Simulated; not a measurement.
# P3Zn3Ca3, a composed functional: a self-consistent calculation at fixed positions

Program: an electronic-structure code (development build), plane waves with its own PAW datasets. The cell is a known structure type with other elements put in, at an estimated volume. It was generated, and needn't be a real material.

## Input

Lengths are in Å, energies in eV and positions fractional. Keys for the starting density, mixing and convergence are left out.

```yaml
crystal:
  lattice:
    - [6.926295, 0.0, 0.0]
    - [-3.463148, 5.998349, 0.0]
    - [0.0, 0.0, 4.10367]
  atoms:
    - { symbol: P, position: [0.3333, 0.6667, 0.0] }
    - { symbol: P, position: [0.6667, 0.3333, 0.0] }
    - { symbol: Zn, position: [0.2505, 0.0, 0.0] }
    - { symbol: Zn, position: [0.7495, 0.7495, 0.0] }
    - { symbol: Zn, position: [0.0, 0.2505, 0.0] }
    - { symbol: Ca, position: [0.5871, 0.0, 0.5] }
    - { symbol: Ca, position: [0.4129, 0.4129, 0.5] }
    - { symbol: Ca, position: [0.0, 0.5871, 0.5] }
    - { symbol: P, position: [0.0, 0.0, 0.5] }
kpoints:
  mp_grid: { grid: [3, 3, 5], shift: [0.0, 0.0, 0.0] }
magnetization:
  spin_polarized: false
scf:
  occupations: { method: fermi_dirac }
  lower_state_search: "off"
hamiltonian:
  pseudopotentials: { kind: paw }
  xc: { exchange: pbe, correlation: lda }
basis:
  ecutwfc: 420
```

## Result

- Free energy: -17889.6745 eV per cell, -1987.7416 eV per atom (its zero depends on the PAW datasets)
- Energy extrapolated to zero smearing: -17889.6160 eV per cell
- Valence electrons: 81
- k-points at the start of the run: 12
- Spin: not polarised

Electrons near each atom are the smooth valence density's integral over a sphere (radii in Å: P 1.39, Zn 1.40, Ca 1.40). The spheres may overlap, only waves up to 11 Å⁻¹ are summed, and the values aren't ionic charges.

| Atom | Electrons |
|---|---|
| P 1 | 4.64 |
| P 2 | 4.64 |
| Zn 3 | 11.26 |
| Zn 4 | 11.26 |
| Zn 5 | 11.26 |
| Ca 6 | 8.59 |
| Ca 7 | 8.58 |
| Ca 8 | 8.59 |
| P 9 | 4.57 |

Long-wave Fourier components of the smooth valence density, as its integral over the cell times exp(-iG·r), in electrons:

| h k l | d, Å | Re | Im |
|---|---|---|---|
| 0 1 0 | 5.998 | 4.83 | 0.00 |
| 1 0 0 | 5.998 | 4.83 | 0.00 |
| 1 -1 0 | 5.998 | 4.83 | 0.00 |
| 0 0 1 | 4.104 | 11.4 | 0.00 |
| 1 1 0 | 3.463 | -9.64 | -5.97 |
| 1 -2 0 | 3.463 | -9.64 | -5.97 |
| 2 -1 0 | 3.463 | -9.64 | 5.97 |
| 0 1 1 | 3.387 | 8.65 | 0.00 |
| 0 1 -1 | 3.387 | 8.65 | 0.00 |
| 1 0 1 | 3.387 | 8.65 | 0.00 |
| 1 0 -1 | 3.387 | 8.65 | 0.00 |
| 1 -1 1 | 3.387 | 8.65 | 0.00 |
| 1 -1 -1 | 3.387 | 8.65 | 0.00 |
| 0 2 0 | 2.999 | 2.26 | 0.00 |

This state isn't known to be the ground state.
